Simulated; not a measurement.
# Si16Li8Ca8, a composed functional: a self-consistent calculation at fixed positions

Program: an electronic-structure code (development build), plane waves with its own PAW datasets. The cell is a slab in vacuum. It was generated, and needn't be a real material.

## Input

Lengths are in Å, energies in eV and positions fractional. Keys for the starting density, mixing and convergence are left out.

```yaml
crystal:
  lattice:
    - [10.330218, 0.0, 0.0]
    - [0.063547, 7.870116, 0.0]
    - [0.0, 0.0, 19.847181]
  atoms:
    - { symbol: Si, position: [0.436774, 0.230071, 0.051145] }
    - { symbol: Si, position: [0.424247, 0.21359, 0.232629] }
    - { symbol: Si, position: [0.927235, 0.256224, 0.138188] }
    - { symbol: Si, position: [0.914593, 0.252119, 0.328936] }
    - { symbol: Si, position: [0.071502, 0.72639, 0.044814] }
    - { symbol: Si, position: [0.052649, 0.71376, 0.22988] }
    - { symbol: Si, position: [0.562833, 0.764553, 0.133943] }
    - { symbol: Si, position: [0.550403, 0.755831, 0.329662] }
    - { symbol: Li, position: [0.616399, 0.996454, 0.050563] }
    - { symbol: Li, position: [0.601868, 0.98591, 0.234743] }
    - { symbol: Li, position: [0.117114, 0.497218, 0.139979] }
    - { symbol: Li, position: [0.1103, 0.487327, 0.326685] }
    - { symbol: Li, position: [0.88634, 0.496747, 0.043254] }
    - { symbol: Li, position: [0.868269, 0.487016, 0.233659] }
    - { symbol: Li, position: [0.392663, 0.0055, 0.135124] }
    - { symbol: Li, position: [0.37781, 0.98254, 0.329119] }
    - { symbol: Si, position: [0.674017, 0.654126, 0.052802] }
    - { symbol: Si, position: [0.654846, 0.655364, 0.229718] }
    - { symbol: Si, position: [0.175169, 0.836513, 0.140266] }
    - { symbol: Si, position: [0.157758, 0.831824, 0.323251] }
    - { symbol: Si, position: [0.822197, 0.162311, 0.048575] }
    - { symbol: Si, position: [0.80861, 0.149157, 0.236642] }
    - { symbol: Si, position: [0.322183, 0.327805, 0.143178] }
    - { symbol: Si, position: [0.321738, 0.335204, 0.328075] }
    - { symbol: Ca, position: [0.13965, 0.136318, 0.046833] }
    - { symbol: Ca, position: [0.123434, 0.125729, 0.231659] }
    - { symbol: Ca, position: [0.638318, 0.356713, 0.142282] }
    - { symbol: Ca, position: [0.630719, 0.349569, 0.327874] }
    - { symbol: Ca, position: [0.365732, 0.631865, 0.047329] }
    - { symbol: Ca, position: [0.355703, 0.622249, 0.231901] }
    - { symbol: Ca, position: [0.858775, 0.857053, 0.145597] }
    - { symbol: Ca, position: [0.846414, 0.850081, 0.32885] }
kpoints:
  mp_grid: { grid: [2, 3, 1], shift: [0.0, 0.0, 0.0] }
magnetization:
  spin_polarized: false
scf:
  occupations: { method: fermi_dirac }
  lower_state_search: "off"
hamiltonian:
  pseudopotentials: { kind: paw }
  xc:
    exchange: { pbe: { weight: 1.0, kappa: 0.904, mu: 0.1578 } }
    correlation: { pbe: { weight: 1.0, beta: 0.0679 } }
basis:
  ecutwfc: 420
```

## Result

- Free energy: -26043.4762 eV per cell, -813.8586 eV per atom (its zero depends on the PAW datasets)
- Energy extrapolated to zero smearing: -26043.1669 eV per cell
- Valence electrons: 168
- k-points at the start of the run: 4
- Spin: not polarised

Electrons near each atom are the smooth valence density's integral over a sphere (radii in Å: Si 1.40, Li 1.40, Ca 1.40). The spheres may overlap, only waves up to 11 Å⁻¹ are summed, and the values aren't ionic charges.

| Atom | Electrons |
|---|---|
| Si 1 | 3.18 |
| Si 2 | 3.46 |
| Si 3 | 3.46 |
| Si 4 | 3.16 |
| Si 5 | 3.10 |
| Si 6 | 3.41 |
| Si 7 | 3.63 |
| Si 8 | 3.10 |
| Li 9 | 2.80 |
| Li 10 | 2.95 |
| Li 11 | 2.92 |
| Li 12 | 2.71 |
| Li 13 | 2.71 |
| Li 14 | 2.88 |
| Li 15 | 2.99 |
| Li 16 | 2.73 |
| Si 17 | 3.28 |
| Si 18 | 3.45 |
| Si 19 | 3.39 |
| Si 20 | 3.10 |
| Si 21 | 3.21 |
| Si 22 | 3.44 |
| Si 23 | 3.54 |
| Si 24 | 3.09 |
| Ca 25 | 8.39 |
| Ca 26 | 8.50 |
| Ca 27 | 8.54 |
| Ca 28 | 8.40 |
| Ca 29 | 8.41 |
| Ca 30 | 8.52 |
| Ca 31 | 8.52 |
| Ca 32 | 8.38 |

Long-wave Fourier components of the smooth valence density, as its integral over the cell times exp(-iG·r), in electrons:

| h k l | d, Å | Re | Im |
|---|---|---|---|
| 0 0 1 | 19.847 | 50.5 | -121 |
| 1 0 0 | 10.330 | -1.47 | 1.16 |
| 0 0 2 | 9.924 | -35.3 | -36.2 |
| 1 0 1 | 9.163 | 3.43 | -5.19 |
| 1 0 -1 | 9.163 | -3.75 | -7.41 |
| 0 1 0 | 7.870 | -0.04 | -0.50 |
| 0 1 1 | 7.316 | -0.61 | -0.47 |
| 0 1 -1 | 7.316 | -0.03 | -0.05 |
| 1 0 2 | 7.156 | -4.53 | -4.75 |
| 1 0 -2 | 7.156 | 4.36 | -5.16 |
| 0 0 3 | 6.616 | 13.7 | -6.84 |
| 1 1 0 | 6.285 | 16.3 | 1.48 |
| 1 -1 0 | 6.236 | 16.0 | 0.63 |
| 0 1 2 | 6.166 | -0.63 | -0.09 |

This state isn't known to be the ground state.
